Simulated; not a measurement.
# Pb2Ag2Br2Cl2, a composed functional: a self-consistent calculation at fixed positions

Program: an electronic-structure code (development build), plane waves with its own PAW datasets. The cell is a known structure type with other elements put in, then strained and with its atoms displaced. It was generated, and needn't be a real material.

## Input

Lengths are in Å, energies in eV and positions fractional. Keys for the starting density, mixing and convergence are left out.

```yaml
crystal:
  lattice:
    - [4.266841, -0.004017, 0.023877]
    - [-0.004017, 4.203, -0.128197]
    - [0.066396, -0.356477, 11.772844]
  atoms:
    - { symbol: Pb, position: [0.283535, 0.313241, 0.879036] }
    - { symbol: Pb, position: [0.749454, 0.758462, 0.106573] }
    - { symbol: Ag, position: [0.263049, 0.280228, 0.338438] }
    - { symbol: Ag, position: [0.69874, 0.815846, 0.631831] }
    - { symbol: Br, position: [0.288113, 0.182447, 0.572933] }
    - { symbol: Br, position: [0.739618, 0.729091, 0.412022] }
    - { symbol: Cl, position: [0.740372, 0.282595, 0.003133] }
    - { symbol: Cl, position: [0.179084, 0.773343, 0.981535] }
kpoints:
  mp_grid: { grid: [3, 3, 1], shift: [0, 0, 0] }
magnetization:
  spin_polarized: false
scf:
  occupations: { method: fermi_dirac }
hamiltonian:
  pseudopotentials: { kind: paw }
  xc: { preset: r2scan0, exx: 0.274 }
basis:
  ecutwfc: 500
```

## Result

The hybrid ran on the mesh above. Its free energy and density were then corrected to a 4×4×2 mesh, by adding the change that an r2SCAN run showed between the two meshes.

- Free energy: -46790.9570 eV per cell, -5848.8696 eV per atom (its zero depends on the PAW datasets)
- Valence electrons: 94
- k-points at the start of the run: 5
- Spin: not polarised

Electrons near each atom are the smooth valence density's integral over a sphere (radii in Å: Pb 1.40, Ag 1.40, Br 1.40, Cl 1.28). The spheres may overlap, only waves up to 11 Å⁻¹ are summed, and the values aren't ionic charges.

| Atom | Electrons |
|---|---|
| Pb 1 | 12.21 |
| Pb 2 | 12.25 |
| Ag 3 | 17.80 |
| Ag 4 | 17.96 |
| Br 5 | 6.16 |
| Br 6 | 6.12 |
| Cl 7 | 6.62 |
| Cl 8 | 6.65 |

Long-wave Fourier components of the smooth valence density, as its integral over the cell times exp(-iG·r), in electrons:

| h k l | d, Å | Re | Im |
|---|---|---|---|
| 0 0 1 | 11.756 | -0.58 | -1.09 |
| 0 0 2 | 5.878 | 11.6 | 0.25 |
| 1 0 0 | 4.267 | -7.78 | 0.04 |
| 0 1 0 | 4.197 | 0.98 | 0.16 |
| 0 1 -1 | 4.031 | 0.90 | -5.68 |
| 1 0 1 | 4.025 | -0.78 | -4.33 |
| 1 0 -1 | 3.996 | 11.3 | 3.42 |
| 0 0 3 | 3.919 | 24.9 | 7.49 |
| 0 1 1 | 3.879 | -13.2 | 4.59 |
| 0 1 -2 | 3.518 | -33.3 | 19.4 |
| 1 0 2 | 3.471 | 38.8 | 9.10 |
| 1 0 -2 | 3.435 | -35.2 | 3.95 |
| 0 1 2 | 3.322 | 34.3 | -6.79 |
| 1 -1 0 | 2.994 | 35.6 | 6.92 |

This state isn't known to be the ground state.
